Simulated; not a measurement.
# C4Cu8Os, LDA: a self-consistent calculation at fixed positions

Program: an electronic-structure code (development build), plane waves with its own PAW datasets. The cell is a known structure type with other elements put in, at an estimated volume. It was generated, and needn't be a real material.

## Input

Lengths are in Å, energies in eV and positions fractional. Keys for the starting density, mixing and convergence are left out.

```yaml
crystal:
  lattice:
    - [0.0, 0.0, 3.459725]
    - [4.546353, -4.546353, 1.729862]
    - [4.546353, 4.546353, -1.729862]
  atoms:
    - { symbol: C, position: [0.4259, 0.8085, 0.6603] }
    - { symbol: C, position: [0.2344, 0.3397, 0.8085] }
    - { symbol: C, position: [0.5741, 0.1915, 0.3397] }
    - { symbol: C, position: [0.7656, 0.6603, 0.1915] }
    - { symbol: Cu, position: [0.664, 0.5626, 0.8906] }
    - { symbol: Cu, position: [0.2266, 0.1094, 0.5626] }
    - { symbol: Cu, position: [0.336, 0.4374, 0.1094] }
    - { symbol: Cu, position: [0.7734, 0.8906, 0.4374] }
    - { symbol: Cu, position: [0.3651, 0.6503, 0.3805] }
    - { symbol: Cu, position: [0.0154, 0.6195, 0.6503] }
    - { symbol: Cu, position: [0.6349, 0.3497, 0.6195] }
    - { symbol: Cu, position: [0.9846, 0.3805, 0.3497] }
    - { symbol: Os, position: [0.0, 0.0, 0.0] }
kpoints:
  mp_grid: { grid: [6, 3, 3], shift: [0.5, 0.0, 0.0] }
magnetization:
  spin_polarized: false
scf:
  occupations: { method: cold, width: 0.121 }
  lower_state_search: "off"
hamiltonian:
  pseudopotentials: { kind: paw }
  xc: lda
basis:
  ecutwfc: 420
```

## Result

- Free energy: -64516.5149 eV per cell, -4962.8088 eV per atom (its zero depends on the PAW datasets)
- Energy extrapolated to zero smearing: -64516.5106 eV per cell
- Valence electrons: 184
- k-points at the start of the run: 27
- Spin: not polarised

Electrons near each atom are the smooth valence density's integral over a sphere (radii in Å: C 1.06, Cu 1.40, Os 1.40). The spheres may overlap, only waves up to 11 Å⁻¹ are summed, and the values aren't ionic charges.

| Atom | Electrons |
|---|---|
| C 1 | 3.57 |
| C 2 | 3.57 |
| C 3 | 3.57 |
| C 4 | 3.57 |
| Cu 5 | 19.14 |
| Cu 6 | 19.14 |
| Cu 7 | 19.14 |
| Cu 8 | 19.14 |
| Cu 9 | 19.45 |
| Cu 10 | 19.45 |
| Cu 11 | 19.45 |
| Cu 12 | 19.45 |
| Os 13 | 14.07 |

Long-wave Fourier components of the smooth valence density, as its integral over the cell times exp(-iG·r), in electrons:

| h k l | d, Å | Re | Im |
|---|---|---|---|
| 0 0 1 | 6.429 | -39.4 | 0.00 |
| 0 1 0 | 6.429 | -39.4 | 0.00 |
| 0 1 -1 | 4.546 | -9.19 | 0.00 |
| 0 1 1 | 4.546 | -9.19 | 0.00 |
| 1 0 0 | 3.234 | 4.70 | 0.00 |
| 1 0 -1 | 3.234 | 4.70 | 0.00 |
| 1 1 0 | 3.234 | 4.70 | 0.00 |
| 1 1 -1 | 3.234 | 4.70 | 0.00 |
| 0 0 2 | 3.215 | 23.6 | 0.00 |
| 0 2 0 | 3.215 | 23.6 | 0.00 |
| 0 1 -2 | 2.875 | 47.3 | 0.00 |
| 0 2 -1 | 2.875 | 3.41 | 0.00 |
| 0 1 2 | 2.875 | 3.41 | 0.00 |
| 0 2 1 | 2.875 | 47.3 | 0.00 |

This state isn't known to be the ground state.
